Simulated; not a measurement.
# Mo4Al4B4, PBE: a self-consistent calculation at fixed positions

Program: an electronic-structure code (development build), plane waves with its own PAW datasets. The cell is strained, with displaced atoms. It was generated, and needn't be a real material.

## Input

Lengths are in Å, energies in eV and positions fractional. Keys for the starting density, mixing and convergence are left out.

```yaml
crystal:
  lattice:
    - [3.196108, -0.005886, 0.001968]
    - [1.608959, -6.782085, -3.045385]
    - [-0.003807, 0.042918, -6.189305]
  atoms:
    - { symbol: Mo, position: [0.429226, 0.182622, 0.266206] }
    - { symbol: Mo, position: [0.428393, 0.164944, 0.819125] }
    - { symbol: Mo, position: [0.533112, 0.803172, 0.232702] }
    - { symbol: Mo, position: [0.557275, 0.821894, 0.703737] }
    - { symbol: Al, position: [0.176911, 0.592438, 0.054683] }
    - { symbol: Al, position: [0.252329, 0.592216, 0.58445] }
    - { symbol: Al, position: [0.860524, 0.371976, 0.438877] }
    - { symbol: Al, position: [0.781035, 0.398762, 0.914461] }
    - { symbol: B, position: [0.995069, 0.093197, 0.103384] }
    - { symbol: B, position: [0.975077, 0.047974, 0.58185] }
    - { symbol: B, position: [0.974648, 0.913827, 0.386943] }
    - { symbol: B, position: [0.027984, 0.938398, 0.891938] }
kpoints:
  mp_grid: { grid: [6, 3, 3], shift: [0.5, 0.5, 0.0] }
magnetization:
  spin_polarized: false
scf:
  occupations: { method: fermi_dirac }
  lower_state_search: "off"
hamiltonian:
  pseudopotentials: { kind: paw }
  xc: pbe
basis:
  ecutwfc: 420
```

## Result

- Free energy: -22600.4982 eV per cell, -1883.3748 eV per atom (its zero depends on the PAW datasets)
- Energy extrapolated to zero smearing: -22600.4610 eV per cell
- Valence electrons: 80
- k-points at the start of the run: 27
- Spin: not polarised

Electrons near each atom are the smooth valence density's integral over a sphere (radii in Å: Mo 1.40, Al 1.40, B 1.15). The spheres may overlap, only waves up to 11 Å⁻¹ are summed, and the values aren't ionic charges.

| Atom | Electrons |
|---|---|
| Mo 1 | 13.28 |
| Mo 2 | 13.17 |
| Mo 3 | 13.08 |
| Mo 4 | 13.17 |
| Al 5 | 2.58 |
| Al 6 | 2.79 |
| Al 7 | 2.57 |
| Al 8 | 2.92 |
| B 9 | 3.54 |
| B 10 | 3.34 |
| B 11 | 3.45 |
| B 12 | 3.26 |

Long-wave Fourier components of the smooth valence density, as the integral over the cell of the density times exp(-iG·r), in electrons:

| h k l | d, Å | Re | Im |
|---|---|---|---|
| 0 1 0 | 6.800 | 22.9 | 0.51 |
| 0 0 1 | 5.663 | 1.56 | -1.22 |
| 0 1 1 | 5.604 | -0.37 | -4.19 |
| 0 1 -1 | 3.682 | 1.17 | -5.36 |
| 0 2 1 | 3.633 | -1.47 | -0.40 |
| 0 2 0 | 3.400 | -17.5 | -1.67 |
| 1 1 0 | 3.114 | -16.8 | -2.60 |
| 1 0 0 | 3.109 | -23.4 | -2.36 |
| 0 1 2 | 3.094 | -0.06 | -0.57 |
| 1 0 -1 | 2.841 | 0.06 | -2.80 |
| 1 1 1 | 2.838 | -1.24 | 0.34 |
| 0 0 2 | 2.832 | -22.6 | 1.72 |
| 0 2 2 | 2.802 | 22.4 | -0.09 |
| 1 1 -1 | 2.631 | -0.59 | 2.20 |

This state isn't known to be the ground state.
